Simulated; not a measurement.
# La3Pt7Si2, a composed functional: a self-consistent calculation at fixed positions

Program: an electronic-structure code (development build), plane waves with its own PAW datasets. The cell is a known structure type with other elements put in, at an estimated volume. It was generated, and needn't be a real material.

## Input

Lengths are in Å, energies in eV and positions fractional. Keys for the starting density, mixing and convergence are left out.

```yaml
crystal:
  lattice:
    - [5.668027, 0.0, 0.0]
    - [-2.834014, 4.908656, 0.0]
    - [-2.834014, 1.636215, 7.797637]
  atoms:
    - { symbol: La, position: [0.14405, 0.85595, 0.43215] }
    - { symbol: La, position: [0.85595, 0.14405, 0.56785] }
    - { symbol: La, position: [0.0, 0.0, 0.0] }
    - { symbol: Pt, position: [0.564, 0.436, 0.19626] }
    - { symbol: Pt, position: [0.564, 0.93174, 0.19626] }
    - { symbol: Pt, position: [0.06826, 0.436, 0.19626] }
    - { symbol: Pt, position: [0.436, 0.564, 0.80374] }
    - { symbol: Pt, position: [0.93174, 0.564, 0.80374] }
    - { symbol: Pt, position: [0.436, 0.06826, 0.80374] }
    - { symbol: Pt, position: [0.5, 0.5, 0.5] }
    - { symbol: Si, position: [0.331, 0.669, 0.993] }
    - { symbol: Si, position: [0.669, 0.331, 0.007] }
kpoints:
  mp_grid: { grid: [4, 4, 3], shift: [0.0, 0.0, 0.0] }
magnetization:
  spin_polarized: false
scf:
  occupations: { method: fermi_dirac }
  lower_state_search: "off"
hamiltonian:
  pseudopotentials: { kind: paw }
  xc: { exchange: r2scan, correlation: pbe }
basis:
  ecutwfc: 500
```

## Result

- Free energy: -107824.2980 eV per cell, -8985.3582 eV per atom (its zero depends on the PAW datasets)
- Energy extrapolated to zero smearing: -107824.1774 eV per cell
- Valence electrons: 167
- k-points at the start of the run: 17
- Spin: not polarised

Electrons near each atom are the smooth valence density's integral over a sphere (radii in Å: La 1.40, Pt 1.40, Si 1.40). The spheres may overlap, only waves up to 11 Å⁻¹ are summed, and the values aren't ionic charges.

| Atom | Electrons |
|---|---|
| La 1 | 8.22 |
| La 2 | 8.22 |
| La 3 | 8.31 |
| Pt 4 | 17.40 |
| Pt 5 | 17.40 |
| Pt 6 | 17.40 |
| Pt 7 | 17.40 |
| Pt 8 | 17.40 |
| Pt 9 | 17.40 |
| Pt 10 | 16.99 |
| Si 11 | 5.37 |
| Si 12 | 5.37 |

Long-wave Fourier components of the smooth valence density, as its integral over the cell times exp(-iG·r), in electrons:

| h k l | d, Å | Re | Im |
|---|---|---|---|
| 0 0 1 | 7.798 | 15.5 | 0.00 |
| 0 1 0 | 4.804 | -28.6 | 0.00 |
| 1 0 0 | 4.804 | -28.6 | 0.00 |
| 1 -1 -1 | 4.804 | -28.6 | 0.00 |
| 0 1 1 | 4.526 | -3.27 | 0.00 |
| 1 0 -1 | 4.526 | -3.27 | 0.00 |
| 1 -1 0 | 4.526 | -3.27 | 0.00 |
| 0 0 2 | 3.899 | -31.6 | 0.00 |
| 0 1 -1 | 3.760 | 8.23 | 0.00 |
| 1 0 1 | 3.760 | 8.23 | 0.00 |
| 1 -1 -2 | 3.760 | 8.23 | 0.00 |
| 0 1 2 | 3.387 | 1.15 | 0.00 |
| 1 0 -2 | 3.387 | 1.15 | 0.00 |
| 1 -1 1 | 3.387 | 1.16 | 0.00 |

This state isn't known to be the ground state.
